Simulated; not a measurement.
# F5Bi, PBE: a self-consistent calculation at fixed positions

Program: an electronic-structure code (development build), plane waves with its own PAW datasets. The cell matches entry 1537392 of the Crystallography Open Database, at 1.036 times its volume per atom.

## Input

Lengths are in Å, energies in eV and positions fractional. Keys for the starting density, mixing and convergence are left out.

```yaml
crystal:
  lattice:
    - [0.0, 0.0, 4.279119]
    - [3.329496, -3.329496, 2.139559]
    - [3.329496, 3.329496, -2.139559]
  atoms:
    - { symbol: F, position: [0.109, 0.158, 0.376] }
    - { symbol: F, position: [0.267, 0.624, 0.158] }
    - { symbol: F, position: [0.891, 0.842, 0.624] }
    - { symbol: F, position: [0.733, 0.376, 0.842] }
    - { symbol: Bi, position: [0.0, 0.0, 0.0] }
    - { symbol: F, position: [0.5, 0.0, 0.0] }
kpoints:
  mp_grid: { grid: [5, 4, 4], shift: [0.0, 0.0, 0.0] }
magnetization:
  spin_polarized: false
scf:
  occupations: { method: fermi_dirac }
  lower_state_search: "off"
hamiltonian:
  pseudopotentials: { kind: paw }
  xc: pbe
basis:
  ecutwfc: 420
```

## Result

- Free energy: -16434.9007 eV per cell, -2739.1501 eV per atom (its zero depends on the PAW datasets)
- Energy extrapolated to zero smearing: -16434.9007 eV per cell
- Valence electrons: 50
- k-points at the start of the run: 42
- Spin: not polarised

Electrons near each atom are the smooth valence density's integral over a sphere (radii in Å: F 0.96, Bi 1.40). The spheres may overlap, only waves up to 11 Å⁻¹ are summed, and the values aren't ionic charges.

| Atom | Electrons |
|---|---|
| F 1 | 6.69 |
| F 2 | 6.69 |
| F 3 | 6.69 |
| F 4 | 6.69 |
| Bi 5 | 13.49 |
| F 6 | 6.73 |

Long-wave Fourier components of the smooth valence density, as its integral over the cell times exp(-iG·r), in electrons:

| h k l | d, Å | Re | Im |
|---|---|---|---|
| 0 1 0 | 4.709 | 14.9 | 0.00 |
| 0 0 1 | 4.709 | 14.9 | 0.00 |
| 1 0 -1 | 3.600 | 11.1 | 0.00 |
| 1 1 0 | 3.600 | 11.1 | 0.00 |
| 1 0 0 | 3.600 | 11.1 | 0.00 |
| 1 1 -1 | 3.600 | 11.1 | 0.00 |
| 0 1 1 | 3.329 | 5.28 | 0.00 |
| 0 1 -1 | 3.329 | 5.28 | 0.00 |
| 1 0 1 | 2.444 | -16.6 | 0.00 |
| 1 1 1 | 2.444 | 4.37 | 0.00 |
| 1 1 -2 | 2.444 | -16.6 | 0.00 |
| 1 2 0 | 2.444 | -16.6 | 0.00 |
| 1 2 -1 | 2.444 | 4.37 | 0.00 |
| 1 -1 0 | 2.444 | 4.37 | 0.00 |

This state isn't known to be the ground state.
